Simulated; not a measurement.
# Ir2Mn6N2, a composed functional: a self-consistent calculation at fixed positions

Program: an electronic-structure code (development build), plane waves with its own PAW datasets. The cell is strained, with displaced atoms. It was generated, and needn't be a real material.

## Input

Lengths are in Å, energies in eV and positions fractional. Keys for the starting density, mixing and convergence are left out.

```yaml
crystal:
  lattice:
    - [7.876649, 0.109428, 0.059616]
    - [0.054714, 3.946866, 0.083017]
    - [0.029808, 0.083017, 3.801726]
  atoms:
    - { symbol: Ir, position: [8.5e-05, 0.969247, 0.990043] }
    - { symbol: Ir, position: [0.481624, 0.008618, 0.983107] }
    - { symbol: Mn, position: [0.004767, 0.444605, 0.422093] }
    - { symbol: Mn, position: [0.492386, 0.496761, 0.468738] }
    - { symbol: Mn, position: [0.258454, 0.010745, 0.450831] }
    - { symbol: Mn, position: [0.746389, 0.041376, 0.510032] }
    - { symbol: Mn, position: [0.256108, 0.47683, 0.963679] }
    - { symbol: Mn, position: [0.727898, 0.518961, 0.020172] }
    - { symbol: "N", position: [0.266621, 0.548954, 0.537311] }
    - { symbol: "N", position: [0.744411, 0.493906, 0.489309] }
kpoints:
  mp_grid: { grid: [3, 5, 5], shift: [0.5, 0.5, 0.0] }
magnetization:
  spin_polarized: false
scf:
  occupations: { method: fermi_dirac }
  lower_state_search: "off"
hamiltonian:
  pseudopotentials: { kind: paw }
  xc: { exchange: b88, correlation: lda }
basis:
  ecutwfc: 420
```

## Result

- Free energy: -48503.3891 eV per cell, -4850.3389 eV per atom (its zero depends on the PAW datasets)
- Energy extrapolated to zero smearing: -48503.1284 eV per cell
- Valence electrons: 134
- k-points at the start of the run: 38
- Spin: not polarised

Electrons near each atom are the smooth valence density's integral over a sphere (radii in Å: Ir 1.40, Mn 1.40, N 1.02). The spheres may overlap, only waves up to 11 Å⁻¹ are summed, and the values aren't ionic charges.

| Atom | Electrons |
|---|---|
| Ir 1 | 15.91 |
| Ir 2 | 16.05 |
| Mn 3 | 14.77 |
| Mn 4 | 15.37 |
| Mn 5 | 15.19 |
| Mn 6 | 15.10 |
| Mn 7 | 15.66 |
| Mn 8 | 15.22 |
| N 9 | 5.42 |
| N 10 | 5.25 |

Long-wave Fourier components of the smooth valence density, as its integral over the cell times exp(-iG·r), in electrons:

| h k l | d, Å | Re | Im |
|---|---|---|---|
| 1 0 0 | 7.874 | -4.10 | -2.99 |
| 0 1 0 | 3.943 | -6.62 | -5.85 |
| 2 0 0 | 3.937 | -6.81 | 2.15 |
| 0 0 1 | 3.799 | -5.28 | -6.89 |
| 1 1 0 | 3.565 | 2.50 | -1.92 |
| 1 -1 0 | 3.488 | 1.97 | 0.05 |
| 1 0 1 | 3.441 | 1.42 | -4.41 |
| 1 0 -1 | 3.402 | -0.24 | 2.41 |
| 2 1 0 | 2.825 | 4.95 | 4.34 |
| 0 1 1 | 2.796 | 2.34 | 10.7 |
| 2 0 1 | 2.754 | 5.13 | -5.56 |
| 2 -1 0 | 2.749 | 4.40 | 3.45 |
| 2 0 -1 | 2.714 | 6.27 | 2.97 |
| 0 1 -1 | 2.679 | 4.76 | 2.60 |

This state isn't known to be the ground state.
